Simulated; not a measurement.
# Sn2H8Mg6Na6As6, r2SCAN: a self-consistent calculation at fixed positions

Program: an electronic-structure code (development build), plane waves with its own PAW datasets. The cell is a stack of two films. It was generated, and needn't be a real material.

## Input

Lengths are in Å, energies in eV and positions fractional. Keys for the starting density, mixing and convergence are left out.

```yaml
crystal:
  lattice:
    - [6.246636, 0.007781, 0.005433]
    - [0.659422, 4.420954, -0.002737]
    - [0.019061, -0.016369, 21.964187]
  atoms:
    - { symbol: Sn, position: [0.524286, 0.421975, 0.220266] }
    - { symbol: Sn, position: [0.024229, 0.824391, 0.090487] }
    - { symbol: H, position: [0.584566, 0.611215, 0.143826] }
    - { symbol: H, position: [0.484256, 0.170217, 0.041317] }
    - { symbol: H, position: [0.96537, 0.620474, 0.171059] }
    - { symbol: H, position: [0.076491, 0.571547, 0.012162] }
    - { symbol: H, position: [0.353529, 0.286494, 0.191214] }
    - { symbol: H, position: [0.696313, 0.135627, 0.246253] }
    - { symbol: H, position: [0.195029, 0.94683, 0.118046] }
    - { symbol: H, position: [0.85627, 0.1222, 0.063855] }
    - { symbol: Mg, position: [0.655665, 0.748249, 0.302704] }
    - { symbol: Mg, position: [0.669467, 0.749653, 0.540307] }
    - { symbol: Mg, position: [0.66445, 0.746907, 0.772452] }
    - { symbol: Mg, position: [0.157266, 0.255029, 0.305739] }
    - { symbol: Mg, position: [0.157438, 0.241539, 0.542945] }
    - { symbol: Mg, position: [0.162936, 0.250172, 0.773885] }
    - { symbol: Na, position: [0.149748, 0.738007, 0.458499] }
    - { symbol: Na, position: [0.151556, 0.749376, 0.692148] }
    - { symbol: Na, position: [0.157176, 0.739931, 0.927178] }
    - { symbol: Na, position: [0.649469, 0.253172, 0.383357] }
    - { symbol: Na, position: [0.664761, 0.267206, 0.624108] }
    - { symbol: Na, position: [0.66822, 0.236161, 0.854088] }
    - { symbol: As, position: [0.167476, 0.751188, 0.357416] }
    - { symbol: As, position: [0.164212, 0.737733, 0.588739] }
    - { symbol: As, position: [0.156874, 0.75778, 0.825571] }
    - { symbol: As, position: [0.67999, 0.251299, 0.484101] }
    - { symbol: As, position: [0.639877, 0.255954, 0.723202] }
    - { symbol: As, position: [0.666811, 0.242014, 0.960789] }
kpoints:
  mp_grid: { grid: [3, 4, 1], shift: [0.0, 0.5, 0.5] }
magnetization:
  spin_polarized: false
scf:
  occupations: { method: fermi_dirac }
  lower_state_search: "off"
hamiltonian:
  pseudopotentials: { kind: paw }
  xc: r2scan
total_charge: 1
basis:
  ecutwfc: 500
```

## Result

- Free energy: -61876.4434 eV per cell, -2209.8730 eV per atom (its zero depends on the PAW datasets)
- Energy extrapolated to zero smearing: -61876.3284 eV per cell
- Valence electrons: 239
- k-points at the start of the run: 6
- Spin: not polarised

Electrons near each atom are the smooth valence density's integral over a sphere (radii in Å: Sn 1.40, H 0.66, Mg 1.40, Na 1.40, As 1.40). The spheres may overlap, only waves up to 11 Å⁻¹ are summed, and the values aren't ionic charges.

| Atom | Electrons |
|---|---|
| Sn 1 | 12.78 |
| Sn 2 | 12.56 |
| H 3 | 0.56 |
| H 4 | 0.47 |
| H 5 | 0.56 |
| H 6 | 0.57 |
| H 7 | 0.80 |
| H 8 | 0.72 |
| H 9 | 0.86 |
| H 10 | 0.66 |
| Mg 11 | 8.86 |
| Mg 12 | 8.87 |
| Mg 13 | 8.93 |
| Mg 14 | 8.87 |
| Mg 15 | 8.96 |
| Mg 16 | 8.92 |
| Na 17 | 8.57 |
| Na 18 | 8.53 |
| Na 19 | 8.47 |
| Na 20 | 8.55 |
| Na 21 | 8.59 |
| Na 22 | 8.46 |
| As 23 | 14.12 |
| As 24 | 14.23 |
| As 25 | 14.19 |
| As 26 | 14.16 |
| As 27 | 14.24 |
| As 28 | 13.66 |

Long-wave Fourier components of the smooth valence density, as its integral over the cell times exp(-iG·r), in electrons:

| h k l | d, Å | Re | Im |
|---|---|---|---|
| 0 0 1 | 21.964 | -32.9 | 23.8 |
| 0 0 2 | 10.982 | -10.1 | 17.9 |
| 0 0 3 | 7.321 | -4.98 | 2.14 |
| 1 0 0 | 6.177 | 1.52 | 0.81 |
| 1 0 1 | 5.949 | 0.97 | 8.50 |
| 1 0 -1 | 5.943 | 5.62 | 0.82 |
| 0 0 4 | 5.491 | 13.8 | -26.6 |
| 1 0 2 | 5.388 | 17.2 | 4.40 |
| 1 0 -2 | 5.379 | 11.8 | 10.7 |
| 1 0 3 | 4.726 | 2.39 | -14.6 |
| 1 0 -3 | 4.717 | -2.21 | 14.4 |
| 0 1 0 | 4.420 | -6.22 | 3.92 |
| 0 0 5 | 4.393 | -5.99 | 29.2 |
| 0 1 -1 | 4.335 | 1.21 | -6.63 |

This state isn't known to be the ground state.
